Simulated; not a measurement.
# Ba4SSb2, revPBE: a self-consistent calculation at fixed positions

Program: an electronic-structure code (development build), plane waves with its own PAW datasets. The cell is a known structure type with other elements put in, at an estimated volume. It was generated, and needn't be a real material.

## Input

Lengths are in Å, energies in eV and positions fractional. Keys for the starting density, mixing and convergence are left out.

```yaml
crystal:
  lattice:
    - [0.0, 5.193409, 0.0]
    - [5.193409, 0.0, 0.0]
    - [2.596704, 2.596704, -9.108768]
  atoms:
    - { symbol: Ba, position: [0.32751, 0.32751, 0.34498] }
    - { symbol: Ba, position: [0.67249, 0.67249, 0.65502] }
    - { symbol: S, position: [0.5, 0.5, 0.0] }
    - { symbol: Sb, position: [0.1368, 0.1368, 0.7264] }
    - { symbol: Sb, position: [0.8632, 0.8632, 0.2736] }
    - { symbol: Ba, position: [0.5, 0.0, 0.0] }
    - { symbol: Ba, position: [0.0, 0.5, 0.0] }
kpoints:
  mp_grid: { grid: [4, 4, 2], shift: [0.0, 0.0, 0.5] }
magnetization:
  spin_polarized: false
scf:
  occupations: { method: fermi_dirac }
  lower_state_search: "off"
hamiltonian:
  pseudopotentials: { kind: paw }
  xc: revpbe
basis:
  ecutwfc: 420
```

## Result

- Free energy: -37717.6638 eV per cell, -5388.2377 eV per atom (its zero depends on the PAW datasets)
- Energy extrapolated to zero smearing: -37717.6523 eV per cell
- Valence electrons: 76
- k-points at the start of the run: 10
- Spin: not polarised

Electrons near each atom are the smooth valence density's integral over a sphere (radii in Å: Ba 1.40, S 1.32, Sb 1.40). The spheres may overlap, only waves up to 11 Å⁻¹ are summed, and the values aren't ionic charges.

| Atom | Electrons |
|---|---|
| Ba 1 | 7.36 |
| Ba 2 | 7.36 |
| S 3 | 5.83 |
| Sb 4 | 13.18 |
| Sb 5 | 13.18 |
| Ba 6 | 7.61 |
| Ba 7 | 7.61 |

Long-wave Fourier components of the smooth valence density, as its integral over the cell times exp(-iG·r), in electrons:

| h k l | d, Å | Re | Im |
|---|---|---|---|
| 0 0 1 | 9.109 | 9.09 | 0.00 |
| 0 1 0 | 4.994 | 5.44 | 0.00 |
| 0 1 1 | 4.994 | 5.45 | 0.00 |
| 1 0 0 | 4.994 | 5.44 | 0.00 |
| 1 0 1 | 4.994 | 5.45 | 0.00 |
| 0 0 2 | 4.554 | -10.6 | 0.00 |
| 0 1 2 | 3.947 | -12.3 | 0.00 |
| 0 1 -1 | 3.947 | -12.3 | 0.00 |
| 1 0 2 | 3.947 | -12.3 | 0.00 |
| 1 0 -1 | 3.947 | -12.3 | 0.00 |
| 1 1 1 | 3.672 | 24.4 | 0.00 |
| 1 -1 0 | 3.672 | 24.4 | 0.00 |
| 1 1 0 | 3.406 | -12.8 | 0.00 |
| 1 1 2 | 3.406 | -12.8 | 0.00 |

This state isn't known to be the ground state.
